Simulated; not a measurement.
# Zr2LiAlF6, r2SCAN: a self-consistent calculation at fixed positions

Program: an electronic-structure code (development build), plane waves with its own PAW datasets. The cell is a known structure type with other elements put in, then strained and with its atoms displaced. It was generated, and needn't be a real material.

## Input

Lengths are in Å, energies in eV and positions fractional. Keys for the starting density, mixing and convergence are left out.

```yaml
crystal:
  lattice:
    - [-0.011625, 3.635018, 3.645003]
    - [3.634935, -0.003197, 3.636574]
    - [3.643536, 3.635191, -0.011799]
  atoms:
    - { symbol: Zr, position: [0.280416, 0.277563, 0.207998] }
    - { symbol: Zr, position: [0.753915, 0.774224, 0.738839] }
    - { symbol: Li, position: [0.534376, 0.477503, 0.516194] }
    - { symbol: Al, position: [0.97721, 0.041248, 0.967154] }
    - { symbol: F, position: [0.762914, 0.244871, 0.23898] }
    - { symbol: F, position: [0.247068, 0.823636, 0.175401] }
    - { symbol: F, position: [0.221665, 0.765968, 0.770261] }
    - { symbol: F, position: [0.765886, 0.235597, 0.790803] }
    - { symbol: F, position: [0.237, 0.236416, 0.749408] }
    - { symbol: F, position: [0.762799, 0.739907, 0.227646] }
kpoints:
  mp_grid: { grid: [4, 4, 4], shift: [0.0, 0.0, 0.0] }
magnetization:
  spin_polarized: false
scf:
  occupations: { method: gaussian, width: 0.0552 }
  lower_state_search: "off"
hamiltonian:
  pseudopotentials: { kind: paw }
  xc: r2scan
basis:
  ecutwfc: 500
```

## Result

- Free energy: -13993.3965 eV per cell, -1399.3396 eV per atom (its zero depends on the PAW datasets)
- Energy extrapolated to zero smearing: -13993.3936 eV per cell
- Valence electrons: 72
- k-points at the start of the run: 36
- Spin: not polarised

Electrons near each atom are the smooth valence density's integral over a sphere (radii in Å: Zr 1.40, Li 1.40, Al 1.40, F 0.96). The spheres may overlap, only waves up to 11 Å⁻¹ are summed, and the values aren't ionic charges.

| Atom | Electrons |
|---|---|
| Zr 1 | 10.23 |
| Zr 2 | 10.22 |
| Li 3 | 4.37 |
| Al 4 | 8.08 |
| F 5 | 6.87 |
| F 6 | 6.86 |
| F 7 | 6.87 |
| F 8 | 7.02 |
| F 9 | 6.90 |
| F 10 | 6.83 |

Long-wave Fourier components of the smooth valence density, as its integral over the cell times exp(-iG·r), in electrons:

| h k l | d, Å | Re | Im |
|---|---|---|---|
| 0 0 1 | 4.214 | 6.89 | 1.22 |
| 1 0 0 | 4.214 | 1.01 | 0.83 |
| 0 1 0 | 4.201 | 3.06 | -1.23 |
| 1 1 1 | 4.196 | 1.50 | 0.32 |
| 1 1 0 | 3.647 | 0.03 | 0.29 |
| 0 1 1 | 3.645 | 0.00 | 1.51 |
| 1 0 1 | 3.637 | 0.83 | -0.83 |
| 1 0 -1 | 2.585 | 1.18 | -4.37 |
| 0 1 -1 | 2.576 | 3.45 | -0.71 |
| 1 -1 0 | 2.575 | 2.45 | -2.86 |
| 2 1 1 | 2.574 | 1.84 | -2.27 |
| 1 1 2 | 2.573 | 2.77 | 2.94 |
| 1 2 1 | 2.571 | 1.18 | -7.39 |
| 1 1 -1 | 2.202 | 1.77 | -0.94 |

This state isn't known to be the ground state.
